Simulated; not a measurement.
# Zn2Ir4O8, PBE: a self-consistent calculation at fixed positions

Program: an electronic-structure code (development build), plane waves with its own PAW datasets. The cell is a known structure type with other elements put in, then strained and with its atoms displaced. It was generated, and needn't be a real material.

## Input

Lengths are in Å, energies in eV and positions fractional. Keys for the starting density, mixing and convergence are left out.

```yaml
crystal:
  lattice:
    - [-0.017282, 4.249755, 4.050368]
    - [4.232701, -0.019185, 4.052271]
    - [4.229553, 4.248509, -0.016037]
  atoms:
    - { symbol: Zn, position: [0.991031, 0.001682, 0.000379] }
    - { symbol: Zn, position: [0.259895, 0.249044, 0.248663] }
    - { symbol: Ir, position: [0.638936, 0.622016, 0.615419] }
    - { symbol: Ir, position: [0.122775, 0.621309, 0.620335] }
    - { symbol: Ir, position: [0.621617, 0.625158, 0.122972] }
    - { symbol: Ir, position: [0.630617, 0.113268, 0.619433] }
    - { symbol: O, position: [0.376648, 0.366796, 0.380812] }
    - { symbol: O, position: [0.376495, 0.866791, 0.877732] }
    - { symbol: O, position: [0.37776, 0.367115, 0.872648] }
    - { symbol: O, position: [0.880076, 0.382177, 0.868315] }
    - { symbol: O, position: [0.880097, 0.389823, 0.366035] }
    - { symbol: O, position: [0.881339, 0.873781, 0.872958] }
    - { symbol: O, position: [0.379588, 0.871481, 0.365762] }
    - { symbol: O, position: [0.882339, 0.85501, 0.380579] }
kpoints:
  mp_grid: { grid: [4, 4, 4], shift: [0.5, 0.5, 0.0] }
magnetization:
  spin_polarized: false
scf:
  occupations: { method: fermi_dirac }
  lower_state_search: "off"
hamiltonian:
  pseudopotentials: { kind: paw }
  xc: pbe
basis:
  ecutwfc: 420
```

## Result

- Free energy: -58904.4879 eV per cell, -4207.4634 eV per atom (its zero depends on the PAW datasets)
- Energy extrapolated to zero smearing: -58904.4757 eV per cell
- Valence electrons: 140
- k-points at the start of the run: 32
- Spin: not polarised

Electrons near each atom are the smooth valence density's integral over a sphere (radii in Å: Zn 1.40, Ir 1.40, O 0.95). The spheres may overlap, only waves up to 11 Å⁻¹ are summed, and the values aren't ionic charges.

| Atom | Electrons |
|---|---|
| Zn 1 | 12.86 |
| Zn 2 | 12.98 |
| Ir 3 | 16.40 |
| Ir 4 | 16.40 |
| Ir 5 | 16.32 |
| Ir 6 | 16.20 |
| O 7 | 5.79 |
| O 8 | 5.75 |
| O 9 | 5.73 |
| O 10 | 5.80 |
| O 11 | 5.74 |
| O 12 | 5.77 |
| O 13 | 5.76 |
| O 14 | 5.82 |

Long-wave Fourier components of the smooth valence density, as its integral over the cell times exp(-iG·r), in electrons:

| h k l | d, Å | Re | Im |
|---|---|---|---|
| 0 1 0 | 4.839 | -9.58 | 10.1 |
| 1 0 0 | 4.836 | -8.21 | 10.3 |
| 0 0 1 | 4.835 | -9.95 | 7.95 |
| 1 1 1 | 4.810 | -6.64 | -10.1 |
| 1 0 1 | 4.259 | -1.61 | 1.03 |
| 0 1 1 | 4.240 | 1.15 | -0.23 |
| 1 1 0 | 4.059 | -2.99 | 1.01 |
| 1 -1 0 | 3.012 | 16.7 | -1.05 |
| 1 1 2 | 2.997 | 16.7 | 1.45 |
| 0 1 -1 | 2.945 | 16.7 | -1.11 |
| 1 0 -1 | 2.937 | 16.5 | -2.44 |
| 2 1 1 | 2.932 | 16.6 | 1.56 |
| 1 2 1 | 2.927 | 16.6 | 0.22 |
| 1 -1 1 | 2.561 | 18.2 | -17.8 |

This state isn't known to be the ground state.
